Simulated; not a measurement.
# PTeN4, PBE: a self-consistent calculation at fixed positions

Program: an electronic-structure code (development build), plane waves with its own PAW datasets. The cell is a known structure type with other elements put in, then strained and with its atoms displaced. It was generated, and needn't be a real material.

## Input

Lengths are in Å, energies in eV and positions fractional. Keys for the starting density, mixing and convergence are left out.

```yaml
crystal:
  lattice:
    - [-0.117548, 4.881025, -0.071386]
    - [4.836279, -0.117548, 0.062084]
    - [2.311785, 2.436448, -3.813873]
  atoms:
    - { symbol: P, position: [0.004721, 0.008105, 0.007268] }
    - { symbol: Te, position: [0.751258, 0.246655, 0.493067] }
    - { symbol: "N", position: [0.390303, 0.259759, 0.753549] }
    - { symbol: "N", position: [0.735579, 0.121123, 0.254739] }
    - { symbol: "N", position: [0.86679, 0.012532, 0.736968] }
    - { symbol: "N", position: [0.011181, 0.606104, 0.280472] }
kpoints:
  mp_grid: { grid: [5, 5, 5], shift: [0.5, 0.0, 0.5] }
magnetization:
  spin_polarized: false
scf:
  occupations: { method: fermi_dirac }
  lower_state_search: "off"
hamiltonian:
  pseudopotentials: { kind: paw }
  xc: pbe
total_charge: 1
basis:
  ecutwfc: 420
```

## Result

- Free energy: -9261.8444 eV per cell, -1543.6407 eV per atom (its zero depends on the PAW datasets)
- Energy extrapolated to zero smearing: -9261.7239 eV per cell
- Valence electrons: 40
- k-points at the start of the run: 63
- Spin: not polarised

Electrons near each atom are the smooth valence density's integral over a sphere (radii in Å: P 1.39, Te 1.40, N 1.02). The spheres may overlap, only waves up to 11 Å⁻¹ are summed, and the values aren't ionic charges.

| Atom | Electrons |
|---|---|
| P 1 | 6.42 |
| Te 2 | 17.60 |
| N 3 | 5.36 |
| N 4 | 5.51 |
| N 5 | 5.25 |
| N 6 | 5.22 |

Long-wave Fourier components of the smooth valence density, as its integral over the cell times exp(-iG·r), in electrons:

| h k l | d, Å | Re | Im |
|---|---|---|---|
| 1 0 1 | 4.159 | 5.25 | -16.0 |
| 0 1 0 | 4.125 | 6.33 | -16.2 |
| 1 0 0 | 4.054 | 5.79 | 15.3 |
| 0 1 1 | 4.035 | 5.93 | 14.3 |
| 0 0 1 | 3.807 | -9.66 | -0.53 |
| 1 -1 0 | 3.517 | -9.43 | 0.98 |
| 1 1 1 | 3.352 | -8.08 | -0.67 |
| 1 -1 1 | 2.634 | 10.0 | 8.96 |
| 1 -1 -1 | 2.536 | 9.10 | -9.02 |
| 1 1 2 | 2.519 | 7.95 | -9.08 |
| 1 1 0 | 2.513 | 8.87 | 8.70 |
| 2 0 1 | 2.438 | 1.76 | 0.37 |
| 0 2 1 | 2.416 | 2.68 | 0.29 |
| 1 0 2 | 2.278 | -1.49 | 4.86 |

This state isn't known to be the ground state.
